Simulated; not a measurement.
# HgCl5, ωPBEh: a self-consistent calculation at fixed positions

Program: an electronic-structure code (development build), plane waves with its own PAW datasets. The system is an isolated atom, molecule or cluster in a periodic box.

## Input

Lengths are in Å, energies in eV and positions fractional. Keys for the starting density, mixing and convergence are left out.

```yaml
crystal:
  lattice:
    - [15.146417, 0.0, 0.0]
    - [0.0, 14.839852, 0.0]
    - [0.0, 0.0, 14.162685]
  atoms:
    - { symbol: Hg, position: [0.499418613, 0.492150104, 0.472057795] }
    - { symbol: Cl, position: [0.445124013, 0.476665398, 0.615434385] }
    - { symbol: Cl, position: [0.535305726, 0.367017248, 0.384565615] }
    - { symbol: Cl, position: [0.519506796, 0.632982752, 0.404116643] }
    - { symbol: Cl, position: [0.640411221, 0.495342615, 0.532497882] }
    - { symbol: Cl, position: [0.359588779, 0.487342638, 0.406910008] }
kpoints:
  mp_grid: { grid: [1, 1, 1], shift: [0, 0, 0] }
magnetization:
  spin_polarized: false
scf:
  occupations: { method: fermi_dirac, width: 0.0144 }
hamiltonian:
  pseudopotentials: { kind: paw }
  xc: wpbeh
basis:
  ecutwfc: 420
```

## Result

- Free energy: -19206.3196 eV per cell, -3201.0533 eV per atom (its zero depends on the PAW datasets)
- Valence electrons: 55
- k-points at the start of the run: 1
- Spin: not polarised

Electrons near each atom are the smooth valence density's integral over a sphere (radii in Å: Hg 1.40, Cl 1.28). The spheres may overlap, only waves up to 11 Å⁻¹ are summed, and the values aren't ionic charges.

| Atom | Electrons |
|---|---|
| Hg 1 | 19.01 |
| Cl 2 | 6.23 |
| Cl 3 | 6.14 |
| Cl 4 | 6.13 |
| Cl 5 | 6.13 |
| Cl 6 | 6.12 |

Long-wave Fourier components of the smooth valence density, as its integral over the cell times exp(-iG·r), in electrons:

| h k l | d, Å | Re | Im |
|---|---|---|---|
| 1 0 0 | 15.146 | -48.0 | -0.03 |
| 0 1 0 | 14.840 | -48.9 | -2.69 |
| 0 0 1 | 14.163 | -47.2 | -9.63 |
| 1 1 0 | 10.600 | 42.2 | 2.95 |
| 1 -1 0 | 10.600 | 42.4 | -1.49 |
| 1 0 1 | 10.345 | 40.2 | 7.90 |
| 1 0 -1 | 10.345 | 42.1 | -9.41 |
| 0 1 1 | 10.246 | 42.2 | 8.63 |
| 0 1 -1 | 10.246 | 42.6 | -4.83 |
| 1 1 1 | 8.486 | -35.1 | -7.57 |
| 1 1 -1 | 8.486 | -38.1 | 4.91 |
| 1 -1 1 | 8.486 | -35.6 | -3.86 |
| 1 -1 -1 | 8.486 | -38.1 | 7.32 |
| 2 0 0 | 7.573 | 32.3 | -0.11 |

This state isn't known to be the ground state.
